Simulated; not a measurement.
# AgCd2Au, PBE: a self-consistent calculation at fixed positions

Program: an electronic-structure code (development build), plane waves with its own PAW datasets. The cell is strained, with displaced atoms. It was generated, and needn't be a real material.

## Input

Lengths are in Å, energies in eV and positions fractional. Keys for the starting density, mixing and convergence are left out.

```yaml
crystal:
  lattice:
    - [0.027542, 3.305317, 3.30524]
    - [3.242771, 0.022857, 3.309925]
    - [3.244449, 3.31168, 0.021179]
  atoms:
    - { symbol: Ag, position: [0.968081, 0.012768, 0.960805] }
    - { symbol: Cd, position: [0.242413, 0.228068, 0.244064] }
    - { symbol: Cd, position: [0.692891, 0.752282, 0.762365] }
    - { symbol: Au, position: [0.416692, 0.463031, 0.633235] }
kpoints:
  mp_grid: { grid: [5, 5, 5], shift: [0.0, 0.5, 0.5] }
magnetization:
  spin_polarized: false
scf:
  occupations: { method: fermi_dirac }
  lower_state_search: "off"
hamiltonian:
  pseudopotentials: { kind: paw }
  xc: pbe
basis:
  ecutwfc: 420
```

## Result

- Free energy: -37247.8605 eV per cell, -9311.9651 eV per atom (its zero depends on the PAW datasets)
- Energy extrapolated to zero smearing: -37247.8441 eV per cell
- Valence electrons: 78
- k-points at the start of the run: 63
- Spin: not polarised

Electrons near each atom are the smooth valence density's integral over a sphere (radii in Å: Ag 1.40, Cd 1.40, Au 1.40). The spheres may overlap, only waves up to 11 Å⁻¹ are summed, and the values aren't ionic charges.

| Atom | Electrons |
|---|---|
| Ag 1 | 18.22 |
| Cd 2 | 19.08 |
| Cd 3 | 18.93 |
| Au 4 | 18.11 |

Long-wave Fourier components of the smooth valence density, as its integral over the cell times exp(-iG·r), in electrons:

| h k l | d, Å | Re | Im |
|---|---|---|---|
| 1 1 1 | 3.808 | 0.37 | 6.53 |
| 0 0 1 | 3.776 | 6.57 | 13.8 |
| 0 1 0 | 3.773 | 3.30 | -4.21 |
| 1 0 0 | 3.765 | -2.44 | -4.99 |
| 1 0 1 | 3.297 | -3.77 | -3.28 |
| 1 1 0 | 3.297 | -4.90 | 2.86 |
| 0 1 1 | 3.230 | -4.59 | -6.06 |
| 2 1 1 | 2.337 | 35.9 | 18.5 |
| 0 1 -1 | 2.325 | 35.4 | 6.29 |
| 1 1 2 | 2.317 | 34.6 | 3.60 |
| 1 2 1 | 2.316 | 38.9 | 10.7 |
| 1 0 -1 | 2.298 | 32.2 | 12.7 |
| 1 -1 0 | 2.297 | 38.5 | 8.18 |
| 2 1 2 | 1.993 | -2.74 | 7.86 |

This state isn't known to be the ground state.
